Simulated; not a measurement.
# F6TiRb2K, PBE +U: a self-consistent calculation at fixed positions

Program: an electronic-structure code (development build), plane waves with its own PAW datasets. The cell is a slab in vacuum. It was generated, and needn't be a real material.

## Input

Lengths are in Å, energies in eV and positions fractional. Keys for the starting density, mixing and convergence are left out.

```yaml
crystal:
  lattice:
    - [6.288428, 0.0, 0.0]
    - [3.101099, -5.415317, 0.0]
    - [0.0, 0.0, 14.46799]
  atoms:
    - { symbol: F, position: [0.339936, 0.888183, 0.107545] }
    - { symbol: F, position: [0.924827, 0.263726, 0.104568] }
    - { symbol: F, position: [0.099545, 0.508568, 0.311269] }
    - { symbol: F, position: [0.502327, 0.10169, 0.320987] }
    - { symbol: F, position: [0.47343, 0.586882, 0.301367] }
    - { symbol: F, position: [0.90599, 0.91604, 0.11479] }
    - { symbol: Ti, position: [0.031415, 0.010327, 0.02706] }
    - { symbol: Rb, position: [0.380957, 0.37141, 0.128628] }
    - { symbol: Rb, position: [0.06037, 0.018384, 0.302184] }
    - { symbol: K, position: [0.702125, 0.71335, 0.234076] }
kpoints:
  mp_grid: { grid: [4, 4, 1], shift: [0.0, 0.0, 0.0] }
magnetization:
  spin_polarized: true
  magnetic_field: 120.39
scf:
  occupations: { method: fermi_dirac, width: 0.0434 }
hamiltonian:
  pseudopotentials: { kind: paw }
  xc: pbe
  hubbard:
    projectors: all-electron-ortho-atomic
    sites: [{ species: Ti, l: d, u_eff: 6.43 }]
basis:
  ecutwfc: 420
```

## Result

- Free energy: -15422.6940 eV per cell, -1542.2694 eV per atom (its zero depends on the PAW datasets)
- Energy extrapolated to zero smearing: -15422.6685 eV per cell
- Valence electrons: 81
- k-points at the start of the run: 10
- Spin: collinear
- Total spin moment of the cell: about 2.9 μB

Electrons near each atom are the smooth valence density's integral over a sphere (radii in Å: F 0.96, Ti 1.40, Rb 1.40, K 1.40). The spheres may overlap, only waves up to 11 Å⁻¹ are summed, and the values aren't ionic charges. The spin moments are the program's own, from other spheres that don't overlap.

| Atom | Electrons | Spin moment, μB |
|---|---|---|
| F 1 | 6.69 | -0.01 |
| F 2 | 6.78 | 0.00 |
| F 3 | 6.53 | 0.37 |
| F 4 | 6.53 | 0.35 |
| F 5 | 6.61 | 0.22 |
| F 6 | 6.80 | -0.01 |
| Ti 7 | 11.93 | 1.02 |
| Rb 8 | 7.43 | 0.00 |
| Rb 9 | 7.45 | 0.00 |
| K 10 | 7.99 | 0.01 |

Eigenvalues of the Hubbard occupation matrices (spin up; spin down):

- Ti 7 3d: 0.07 0.09 0.14 0.88 0.99; 0.04 0.05 0.06 0.09 0.13

Long-wave Fourier components of the smooth valence density, as the integral over the cell of the density times exp(-iG·r), in electrons:

| h k l | d, Å | Re | Im |
|---|---|---|---|
| 0 0 1 | 14.468 | 23.5 | -57.8 |
| 0 0 2 | 7.234 | -14.8 | -14.0 |
| 1 0 0 | 5.457 | 8.69 | -5.82 |
| 1 1 0 | 5.419 | 11.3 | -3.78 |
| 0 1 0 | 5.415 | 13.4 | 1.64 |
| 1 0 1 | 5.106 | 9.77 | -0.33 |
| 1 0 -1 | 5.106 | 15.7 | -1.27 |
| 1 1 1 | 5.075 | 12.8 | -6.83 |
| 1 1 -1 | 5.075 | 14.8 | -4.08 |
| 0 1 1 | 5.072 | 17.4 | -4.56 |
| 0 1 -1 | 5.072 | 10.3 | 0.96 |
| 0 0 3 | 4.823 | 15.2 | -8.42 |
| 1 0 2 | 4.356 | 14.8 | -9.72 |
| 1 0 -2 | 4.356 | 10.6 | 5.13 |

This state isn't known to be the ground state.
